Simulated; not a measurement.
# Au2Br6Cs2, PBE: a self-consistent calculation at fixed positions

Program: an electronic-structure code (development build), plane waves with its own PAW datasets. The cell is strained, with displaced atoms. It was generated, and needn't be a real material.

## Input

Lengths are in Å, energies in eV and positions fractional. Keys for the starting density, mixing and convergence are left out.

```yaml
crystal:
  lattice:
    - [0.001723, 7.82962, 0.009032]
    - [7.586831, 0.001723, 0.043965]
    - [3.762241, 3.90909, -5.612909]
  atoms:
    - { symbol: Au, position: [0.004518, 0.001618, 0.965372] }
    - { symbol: Au, position: [0.484263, 0.497935, 0.999069] }
    - { symbol: Br, position: [0.261985, 0.233218, 0.970677] }
    - { symbol: Br, position: [0.279347, 0.803741, 0.931846] }
    - { symbol: Br, position: [0.749733, 0.746645, 0.051315] }
    - { symbol: Br, position: [0.77396, 0.209614, 0.983331] }
    - { symbol: Br, position: [0.675607, 0.747036, 0.590361] }
    - { symbol: Br, position: [0.25894, 0.292744, 0.439551] }
    - { symbol: Cs, position: [0.759856, 0.242039, 0.469517] }
    - { symbol: Cs, position: [0.236559, 0.73976, 0.530836] }
kpoints:
  mp_grid: { grid: [3, 3, 3], shift: [0.5, 0.0, 0.5] }
magnetization:
  spin_polarized: false
scf:
  occupations: { method: gaussian, width: 0.0168 }
  lower_state_search: "off"
hamiltonian:
  pseudopotentials: { kind: paw }
  xc: pbe
basis:
  ecutwfc: 420
```

## Result

- Free energy: -54347.3073 eV per cell, -5434.7307 eV per atom (its zero depends on the PAW datasets)
- Energy extrapolated to zero smearing: -54347.3073 eV per cell
- Valence electrons: 98
- k-points at the start of the run: 14
- Spin: not polarised

Electrons near each atom are the smooth valence density's integral over a sphere (radii in Å: Au 1.40, Br 1.40, Cs 1.40). The spheres may overlap, only waves up to 11 Å⁻¹ are summed, and the values aren't ionic charges.

| Atom | Electrons |
|---|---|
| Au 1 | 17.90 |
| Au 2 | 17.87 |
| Br 3 | 6.03 |
| Br 4 | 6.07 |
| Br 5 | 6.16 |
| Br 6 | 6.14 |
| Br 7 | 6.21 |
| Br 8 | 6.12 |
| Cs 9 | 6.69 |
| Cs 10 | 6.68 |

Long-wave Fourier components of the smooth valence density, as its integral over the cell times exp(-iG·r), in electrons:

| h k l | d, Å | Re | Im |
|---|---|---|---|
| 1 0 0 | 6.439 | -2.57 | -2.73 |
| 1 0 1 | 6.425 | 3.07 | 1.02 |
| 0 1 0 | 6.329 | 2.06 | -0.32 |
| 0 1 1 | 6.262 | -1.66 | 4.12 |
| 0 0 1 | 5.639 | 31.1 | 6.65 |
| 1 1 1 | 5.449 | 30.6 | 4.85 |
| 1 -1 0 | 5.447 | 30.4 | 5.34 |
| 1 1 0 | 3.938 | 28.7 | -0.83 |
| 1 -1 1 | 3.931 | 29.7 | -0.67 |
| 2 0 1 | 3.915 | 28.2 | 9.59 |
| 1 -1 -1 | 3.905 | 30.1 | -2.46 |
| 1 1 2 | 3.900 | 28.9 | 11.9 |
| 0 2 1 | 3.793 | 28.5 | -0.30 |
| 1 0 -1 | 3.392 | -0.90 | -2.44 |

This state isn't known to be the ground state.
